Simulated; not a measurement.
# Si4Re4La2, PBE: a self-consistent calculation at fixed positions

Program: an electronic-structure code (development build), plane waves with its own PAW datasets. The cell matches entry 1530561 of the Crystallography Open Database, at 1.006 times its volume per atom.

## Input

Lengths are in Å, energies in eV and positions fractional. Keys for the starting density, mixing and convergence are left out.

```yaml
crystal:
  lattice:
    - [0.0, 4.124251, 0.0]
    - [4.214432, 0.0, 0.0]
    - [2.107216, 2.062126, -10.465939]
  atoms:
    - { symbol: Si, position: [0.606, 0.356, 0.288] }
    - { symbol: Si, position: [0.394, 0.644, 0.712] }
    - { symbol: Re, position: [0.9629, 0.7129, 0.5742] }
    - { symbol: Re, position: [0.0371, 0.2871, 0.4258] }
    - { symbol: Re, position: [0.4619, 0.2119, 0.5762] }
    - { symbol: Re, position: [0.5381, 0.7881, 0.4238] }
    - { symbol: La, position: [0.165, 0.915, 0.17] }
    - { symbol: La, position: [0.835, 0.085, 0.83] }
    - { symbol: Si, position: [0.716, 0.466, 0.068] }
    - { symbol: Si, position: [0.284, 0.534, 0.932] }
kpoints:
  mp_grid: { grid: [5, 4, 2], shift: [0.0, 0.5, 0.0] }
magnetization:
  spin_polarized: false
scf:
  occupations: { method: fermi_dirac }
  lower_state_search: "off"
hamiltonian:
  pseudopotentials: { kind: paw }
  xc: pbe
basis:
  ecutwfc: 420
```

## Result

- Free energy: -58520.8591 eV per cell, -5852.0859 eV per atom (its zero depends on the PAW datasets)
- Energy extrapolated to zero smearing: -58520.7834 eV per cell
- Valence electrons: 98
- k-points at the start of the run: 20
- Spin: not polarised

Electrons near each atom are the smooth valence density's integral over a sphere (radii in Å: Si 1.40, Re 1.40, La 1.40). The spheres may overlap, only waves up to 11 Å⁻¹ are summed, and the values aren't ionic charges.

| Atom | Electrons |
|---|---|
| Si 1 | 3.90 |
| Si 2 | 3.90 |
| Re 3 | 13.95 |
| Re 4 | 13.95 |
| Re 5 | 13.94 |
| Re 6 | 13.94 |
| La 7 | 8.29 |
| La 8 | 8.29 |
| Si 9 | 3.51 |
| Si 10 | 3.51 |

Long-wave Fourier components of the smooth valence density, as its integral over the cell times exp(-iG·r), in electrons:

| h k l | d, Å | Re | Im |
|---|---|---|---|
| 0 0 1 | 10.466 | -36.2 | 0.00 |
| 0 0 2 | 5.233 | 19.0 | 0.00 |
| 0 1 0 | 4.131 | 4.31 | 0.00 |
| 0 1 1 | 4.131 | 4.31 | 0.00 |
| 1 0 0 | 4.046 | 2.18 | 0.00 |
| 1 0 1 | 4.046 | -2.19 | 0.00 |
| 0 1 2 | 3.607 | -0.23 | 0.00 |
| 0 1 -1 | 3.607 | -0.23 | 0.00 |
| 1 0 -1 | 3.550 | 6.74 | 0.00 |
| 1 0 2 | 3.550 | -6.74 | 0.00 |
| 0 0 3 | 3.489 | -12.9 | 0.00 |
| 0 1 3 | 2.970 | -7.35 | 0.00 |
| 0 1 -2 | 2.970 | -7.35 | 0.00 |
| 1 0 3 | 2.938 | -4.15 | 0.00 |

This state isn't known to be the ground state.
